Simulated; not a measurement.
# Lu2V2O8, PBE +U: a self-consistent calculation at fixed positions

Program: an electronic-structure code (development build), plane waves with its own PAW datasets. The cell is a slab in vacuum. It was generated, and needn't be a real material.

## Input

Lengths are in Å, energies in eV and positions fractional. Keys for the starting density, mixing and convergence are left out.

```yaml
crystal:
  lattice:
    - [6.033177, 0.0, 0.0]
    - [-0.911205, 9.48714, 0.0]
    - [0.0, 0.0, 19.19359749]
  atoms:
    - { symbol: Lu, position: [0.551179, 0.670895, 0.55714399] }
    - { symbol: Lu, position: [0.080885, 0.812585, 0.44285601] }
    - { symbol: V, position: [0.394751, 0.051001, 0.51728856] }
    - { symbol: V, position: [0.23625, 0.432304, 0.48163742] }
    - { symbol: O, position: [0.412571, 0.873072, 0.5226485] }
    - { symbol: O, position: [0.901954, 0.839132, 0.54974646] }
    - { symbol: O, position: [0.171317, 0.069311, 0.46647155] }
    - { symbol: O, position: [0.996097, 0.345554, 0.51207428] }
    - { symbol: O, position: [0.225933, 0.608601, 0.47783809] }
    - { symbol: O, position: [0.641747, 0.137454, 0.48749142] }
    - { symbol: O, position: [0.456253, 0.416652, 0.53583761] }
    - { symbol: O, position: [0.731264, 0.644018, 0.44855208] }
kpoints:
  mp_grid: { grid: [3, 2, 1], shift: [0.0, 0.0, 0.0] }
magnetization:
  spin_polarized: true
scf:
  occupations: { method: cold, width: 0.0335 }
hamiltonian:
  pseudopotentials: { kind: paw }
  xc: pbe
  hubbard:
    projectors: all-electron-ortho-atomic
    sites: [{ species: V, l: d, u_eff: 5.35 }]
efield:
  axis: 3
  dipole_correction: true
  amplitude: -0.257
basis:
  ecutwfc: 420
```

## Result

- Free energy: -39817.9874 eV per cell, -3318.1656 eV per atom (its zero depends on the PAW datasets)
- Energy extrapolated to zero smearing: -39817.9874 eV per cell
- Valence electrons: 124
- k-points at the start of the run: 4
- Spin: collinear
- Total spin moment of the cell: about 0.0 μB

Electrons near each atom are the smooth valence density's integral over a sphere (radii in Å: Lu 1.40, V 1.40, O 0.95). The spheres may overlap, only waves up to 11 Å⁻¹ are summed, and the values aren't ionic charges. The spin moments are the program's own, from other spheres that don't overlap.

| Atom | Electrons | Spin moment, μB |
|---|---|---|
| Lu 1 | 22.66 | 0.01 |
| Lu 2 | 22.63 | 0.01 |
| V 3 | 13.98 | 0.68 |
| V 4 | 13.99 | 0.14 |
| O 5 | 5.75 | -0.04 |
| O 6 | 5.39 | -0.48 |
| O 7 | 5.68 | -0.08 |
| O 8 | 5.53 | -0.10 |
| O 9 | 5.75 | -0.02 |
| O 10 | 5.56 | -0.19 |
| O 11 | 5.64 | -0.03 |
| O 12 | 5.40 | -0.42 |

Long-wave Fourier components of the smooth valence density, as its integral over the cell times exp(-iG·r), in electrons:

| h k l | d, Å | Re | Im |
|---|---|---|---|
| 0 0 1 | 19.194 | -119 | 0.05 |
| 0 0 2 | 9.597 | 103 | -0.05 |
| 0 1 0 | 9.487 | -1.70 | 36.2 |
| 0 1 1 | 8.505 | 1.74 | -36.9 |
| 0 1 -1 | 8.505 | 1.30 | -29.1 |
| 0 1 2 | 6.747 | -1.40 | 30.8 |
| 0 1 -2 | 6.747 | -0.63 | 16.9 |
| 0 0 3 | 6.398 | -80.7 | 0.01 |
| 1 0 0 | 6.005 | -10.1 | -22.6 |
| 1 0 1 | 5.731 | 3.53 | 7.47 |
| 1 0 -1 | 5.731 | 16.2 | 37.2 |
| 1 -1 0 | 5.309 | 12.0 | -5.56 |
| 0 1 3 | 5.304 | 0.72 | -19.4 |
| 0 1 -3 | 5.304 | -0.16 | -2.13 |

This state isn't known to be the ground state.
